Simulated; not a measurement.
# Be8B2, PBE: a self-consistent calculation at fixed positions

Program: an electronic-structure code (development build), plane waves with its own PAW datasets. The cell matches entry 1511458 of the Crystallography Open Database, at 1.040 times its volume per atom.

## Input

Lengths are in Å, energies in eV and positions fractional. Keys for the starting density, mixing and convergence are left out.

```yaml
crystal:
  lattice:
    - [3.413202, 0.0, 0.0]
    - [0.0, 3.413202, 0.0]
    - [0.0, 0.0, 7.142498]
  atoms:
    - { symbol: Be, position: [0.0, 0.0, 0.0] }
    - { symbol: Be, position: [0.5, 0.5, 0.0] }
    - { symbol: Be, position: [0.0, 0.5, 0.481] }
    - { symbol: Be, position: [0.5, 0.0, 0.519] }
    - { symbol: B, position: [0.0, 0.5, 0.169] }
    - { symbol: B, position: [0.5, 0.0, 0.831] }
    - { symbol: Be, position: [0.0, 0.0, 0.304] }
    - { symbol: Be, position: [0.5, 0.5, 0.304] }
    - { symbol: Be, position: [0.5, 0.5, 0.696] }
    - { symbol: Be, position: [0.0, 0.0, 0.696] }
kpoints:
  mp_grid: { grid: [5, 5, 3], shift: [0.5, 0.5, 0.0] }
magnetization:
  spin_polarized: false
scf:
  occupations: { method: cold, width: 0.0169 }
  lower_state_search: "off"
hamiltonian:
  pseudopotentials: { kind: paw }
  xc: pbe
basis:
  ecutwfc: 420
```

## Result

- Free energy: -1053.9077 eV per cell, -105.3908 eV per atom (its zero depends on the PAW datasets)
- Energy extrapolated to zero smearing: -1053.9073 eV per cell
- Valence electrons: 22
- k-points at the start of the run: 12
- Spin: not polarised

Electrons near each atom are the smooth valence density's integral over a sphere (radii in Å: Be 1.31, B 1.15). The spheres may overlap, only waves up to 11 Å⁻¹ are summed, and the values aren't ionic charges.

| Atom | Electrons |
|---|---|
| Be 1 | 2.27 |
| Be 2 | 2.27 |
| Be 3 | 2.39 |
| Be 4 | 2.39 |
| B 5 | 3.08 |
| B 6 | 3.08 |
| Be 7 | 2.45 |
| Be 8 | 2.45 |
| Be 9 | 2.45 |
| Be 10 | 2.45 |

Long-wave Fourier components of the smooth valence density, as its integral over the cell times exp(-iG·r), in electrons:

| h k l | d, Å | Re | Im |
|---|---|---|---|
| 0 0 1 | 7.143 | 0.42 | 0.00 |
| 0 0 2 | 3.571 | -1.18 | 0.00 |
| 0 1 1 | 3.080 | 0.00 | 2.81 |
| 0 1 -1 | 3.080 | 0.00 | -2.81 |
| 1 0 1 | 3.080 | 0.00 | -2.81 |
| 1 0 -1 | 3.080 | 0.00 | 2.81 |
| 0 1 2 | 2.467 | 0.00 | 1.54 |
| 0 1 -2 | 2.467 | 0.00 | -1.54 |
| 1 0 2 | 2.467 | 0.00 | -1.54 |
| 1 0 -2 | 2.467 | 0.00 | 1.54 |
| 1 1 0 | 2.413 | -0.75 | 0.00 |
| 1 -1 0 | 2.413 | -0.75 | 0.00 |
| 0 0 3 | 2.381 | -1.04 | 0.00 |
| 1 1 1 | 2.287 | -0.24 | 0.00 |

This state isn't known to be the ground state.
